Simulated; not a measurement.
# Fe2Nb2O8, PBE +U: a self-consistent calculation at fixed positions

Program: an electronic-structure code (development build), plane waves with its own PAW datasets. The cell matches entry 2002235 of the Crystallography Open Database, at 0.983 times its volume per atom.

## Input

Lengths are in Å, energies in eV and positions fractional. Keys for the starting density, mixing and convergence are left out.

```yaml
crystal:
  lattice:
    - [4.96374829, 0.0, 0.0]
    - [0.0, 5.57526776, 0.0]
    - [-0.0048325, 0.0, 4.61075738]
  atoms:
    - { symbol: Fe, position: [0.25, 0.6687, 0.5] }
    - { symbol: Fe, position: [0.75, 0.3313, 0.5] }
    - { symbol: Nb, position: [0.25, 0.1824, 0.0] }
    - { symbol: Nb, position: [0.75, 0.8176, 0.0] }
    - { symbol: O, position: [0.919, 0.116, 0.767] }
    - { symbol: O, position: [0.581, 0.116, 0.233] }
    - { symbol: O, position: [0.081, 0.884, 0.233] }
    - { symbol: O, position: [0.419, 0.884, 0.767] }
    - { symbol: O, position: [0.418, 0.384, 0.738] }
    - { symbol: O, position: [0.082, 0.384, 0.262] }
    - { symbol: O, position: [0.582, 0.616, 0.262] }
    - { symbol: O, position: [0.918, 0.616, 0.738] }
kpoints:
  mp_grid: { grid: [4, 3, 4], shift: [0.5, 0.5, 0.5] }
magnetization:
  spin_polarized: true
scf:
  occupations: { method: fermi_dirac, width: 0.0138 }
hamiltonian:
  pseudopotentials: { kind: paw }
  xc: pbe
  hubbard:
    projectors: all-electron-ortho-atomic
    sites:
      - { species: Fe, l: d, u_eff: 5.37 }
      - { species: Nb, l: d, u_eff: 3.0 }
basis:
  ecutwfc: 420
```

## Result

- Free energy: -22599.1490 eV per cell, -1883.2624 eV per atom (its zero depends on the PAW datasets)
- Energy extrapolated to zero smearing: -22599.1490 eV per cell
- Valence electrons: 106
- k-points at the start of the run: 24 (the crystal's symmetry wasn't imposed)
- Spin: collinear
- Total spin moment of the cell: about 0.0 μB

Electrons near each atom are the smooth valence density's integral over a sphere (radii in Å: Fe 1.40, Nb 1.40, O 0.95). The spheres may overlap, only waves up to 11 Å⁻¹ are summed, and the values aren't ionic charges. The spin moments are the program's own, from other spheres that don't overlap.

| Atom | Electrons | Spin moment, μB |
|---|---|---|
| Fe 1 | 15.85 | -3.89 |
| Fe 2 | 15.85 | 3.89 |
| Nb 3 | 12.15 | 0.01 |
| Nb 4 | 12.15 | -0.01 |
| O 5 | 5.80 | 0.09 |
| O 6 | 5.80 | 0.09 |
| O 7 | 5.80 | -0.09 |
| O 8 | 5.80 | -0.09 |
| O 9 | 5.83 | 0.02 |
| O 10 | 5.83 | 0.02 |
| O 11 | 5.83 | -0.02 |
| O 12 | 5.83 | -0.02 |

Long-wave Fourier components of the smooth valence density, as its integral over the cell times exp(-iG·r), in electrons:

| h k l | d, Å | Re | Im |
|---|---|---|---|
| 0 1 0 | 5.575 | -5.20 | 0.00 |
| 0 0 1 | 4.611 | -7.34 | 0.00 |
| 1 1 0 | 3.707 | 6.78 | 0.00 |
| 1 -1 0 | 3.707 | -6.78 | 0.00 |
| 0 1 1 | 3.553 | 20.7 | 0.00 |
| 0 1 -1 | 3.553 | 20.7 | 0.00 |
| 1 1 -1 | 2.890 | -29.4 | 0.00 |
| 1 -1 -1 | 2.890 | 29.4 | 0.00 |
| 1 1 1 | 2.888 | -29.4 | 0.00 |
| 1 -1 1 | 2.888 | 29.4 | 0.00 |
| 0 2 0 | 2.788 | -15.4 | 0.00 |
| 2 0 0 | 2.482 | -14.1 | 0.00 |
| 1 2 0 | 2.431 | -9.46 | 0.00 |
| 1 -2 0 | 2.431 | 9.46 | 0.00 |

This state isn't known to be the ground state.
